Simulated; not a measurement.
# B2LiRu, r2SCAN: a self-consistent calculation at fixed positions

Program: an electronic-structure code (development build), plane waves with its own PAW datasets. The cell is a known structure type with other elements put in, then strained and with its atoms displaced. It was generated, and needn't be a real material.

## Input

Lengths are in Å, energies in eV and positions fractional. Keys for the starting density, mixing and convergence are left out.

```yaml
crystal:
  lattice:
    - [0.025704, 2.636692, 2.626271]
    - [2.635378, 0.018006, 2.63397]
    - [2.616882, 2.625895, 0.036501]
  atoms:
    - { symbol: B, position: [0.156751, 0.293041, 0.250506] }
    - { symbol: B, position: [0.713364, 0.705929, 0.815786] }
    - { symbol: Li, position: [0.02953, 0.919421, 0.06379] }
    - { symbol: Ru, position: [0.503555, 0.42653, 0.517392] }
kpoints:
  mp_grid: { grid: [6, 6, 6], shift: [0.0, 0.5, 0.0] }
magnetization:
  spin_polarized: false
scf:
  occupations: { method: fermi_dirac }
  lower_state_search: "off"
hamiltonian:
  pseudopotentials: { kind: paw }
  xc: r2scan
basis:
  ecutwfc: 500
```

## Result

- Free energy: -6407.4189 eV per cell, -1601.8547 eV per atom (its zero depends on the PAW datasets)
- Energy extrapolated to zero smearing: -6407.3949 eV per cell
- Valence electrons: 25
- k-points at the start of the run: 108
- Spin: not polarised

Electrons near each atom are the smooth valence density's integral over a sphere (radii in Å: B 1.15, Li 1.40, Ru 1.40). The spheres may overlap, only waves up to 11 Å⁻¹ are summed, and the values aren't ionic charges.

| Atom | Electrons |
|---|---|
| B 1 | 2.92 |
| B 2 | 2.82 |
| Li 3 | 4.12 |
| Ru 4 | 15.82 |

Long-wave Fourier components of the smooth valence density, as its integral over the cell times exp(-iG·r), in electrons:

| h k l | d, Å | Re | Im |
|---|---|---|---|
| 1 1 1 | 3.051 | -7.67 | -3.44 |
| 0 1 0 | 3.023 | -7.77 | -3.44 |
| 1 0 0 | 3.011 | -7.39 | 0.10 |
| 0 0 1 | 2.995 | -7.32 | 0.15 |
| 1 0 1 | 2.622 | 7.98 | -2.58 |
| 0 1 1 | 2.613 | 7.64 | 3.64 |
| 1 1 0 | 2.611 | 7.42 | 3.30 |
| 1 2 1 | 1.863 | 5.51 | 4.25 |
| 2 1 1 | 1.861 | 6.58 | 1.50 |
| 1 1 2 | 1.853 | 6.63 | 0.41 |
| 1 -1 0 | 1.849 | 5.93 | -2.89 |
| 0 1 -1 | 1.840 | 5.50 | 3.80 |
| 1 0 -1 | 1.832 | 6.55 | 1.05 |
| 2 1 2 | 1.589 | -2.42 | -1.35 |

This state isn't known to be the ground state.
